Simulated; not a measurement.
# LaIrSb6Ba2, PBE: a self-consistent calculation at fixed positions

Program: an electronic-structure code (development build), plane waves with its own PAW datasets. The cell is a known structure type with other elements put in, then strained and with its atoms displaced. It was generated, and needn't be a real material.

## Input

Lengths are in Å, energies in eV and positions fractional. Keys for the starting density, mixing and convergence are left out.

```yaml
crystal:
  lattice:
    - [0.038418, 5.210843, 5.169968]
    - [4.984115, 0.260416, 4.947969]
    - [5.218808, 5.223538, 0.025723]
  atoms:
    - { symbol: La, position: [0.491856, 0.514171, 0.490355] }
    - { symbol: Ir, position: [0.998829, 0.000216, 0.009242] }
    - { symbol: Sb, position: [0.77163, 0.235982, 0.231603] }
    - { symbol: Sb, position: [0.231463, 0.763343, 0.235258] }
    - { symbol: Sb, position: [0.235501, 0.763826, 0.758104] }
    - { symbol: Sb, position: [0.757511, 0.230699, 0.7576] }
    - { symbol: Sb, position: [0.229614, 0.240245, 0.75677] }
    - { symbol: Sb, position: [0.772226, 0.763888, 0.230165] }
    - { symbol: Ba, position: [0.238945, 0.246235, 0.265763] }
    - { symbol: Ba, position: [0.751765, 0.747046, 0.741128] }
kpoints:
  mp_grid: { grid: [3, 3, 3], shift: [0.0, 0.5, 0.5] }
magnetization:
  spin_polarized: false
scf:
  occupations: { method: fermi_dirac }
  lower_state_search: "off"
hamiltonian:
  pseudopotentials: { kind: paw }
  xc: pbe
basis:
  ecutwfc: 420
```

## Result

- Free energy: -68988.6734 eV per cell, -6898.8673 eV per atom (its zero depends on the PAW datasets)
- Energy extrapolated to zero smearing: -68988.5741 eV per cell
- Valence electrons: 138
- k-points at the start of the run: 14
- Spin: not polarised

Electrons near each atom are the smooth valence density's integral over a sphere (radii in Å: La 1.40, Ir 1.40, Sb 1.40, Ba 1.40). The spheres may overlap, only waves up to 11 Å⁻¹ are summed, and the values aren't ionic charges.

| Atom | Electrons |
|---|---|
| La 1 | 8.95 |
| Ir 2 | 17.11 |
| Sb 3 | 13.46 |
| Sb 4 | 13.51 |
| Sb 5 | 13.37 |
| Sb 6 | 13.31 |
| Sb 7 | 13.42 |
| Sb 8 | 13.47 |
| Ba 9 | 7.41 |
| Ba 10 | 7.41 |

Long-wave Fourier components of the smooth valence density, as its integral over the cell times exp(-iG·r), in electrons:

| h k l | d, Å | Re | Im |
|---|---|---|---|
| 1 1 1 | 5.976 | 12.7 | -0.76 |
| 0 0 1 | 5.936 | 11.2 | -1.14 |
| 1 0 0 | 5.919 | 15.3 | -0.32 |
| 0 1 0 | 5.580 | 13.0 | 0.74 |
| 1 0 1 | 5.077 | 32.9 | -0.21 |
| 0 1 1 | 5.074 | 33.1 | -0.14 |
| 1 1 0 | 5.038 | 33.2 | 0.34 |
| 1 1 2 | 3.692 | 6.41 | -2.37 |
| 2 1 1 | 3.670 | 6.95 | -2.41 |
| 1 0 -1 | 3.650 | 6.79 | 3.49 |
| 1 2 1 | 3.505 | 5.72 | 0.94 |
| 1 -1 0 | 3.494 | 5.86 | 1.18 |
| 0 1 -1 | 3.489 | 5.65 | 0.76 |
| 2 1 2 | 3.139 | 5.77 | -2.00 |

This state isn't known to be the ground state.
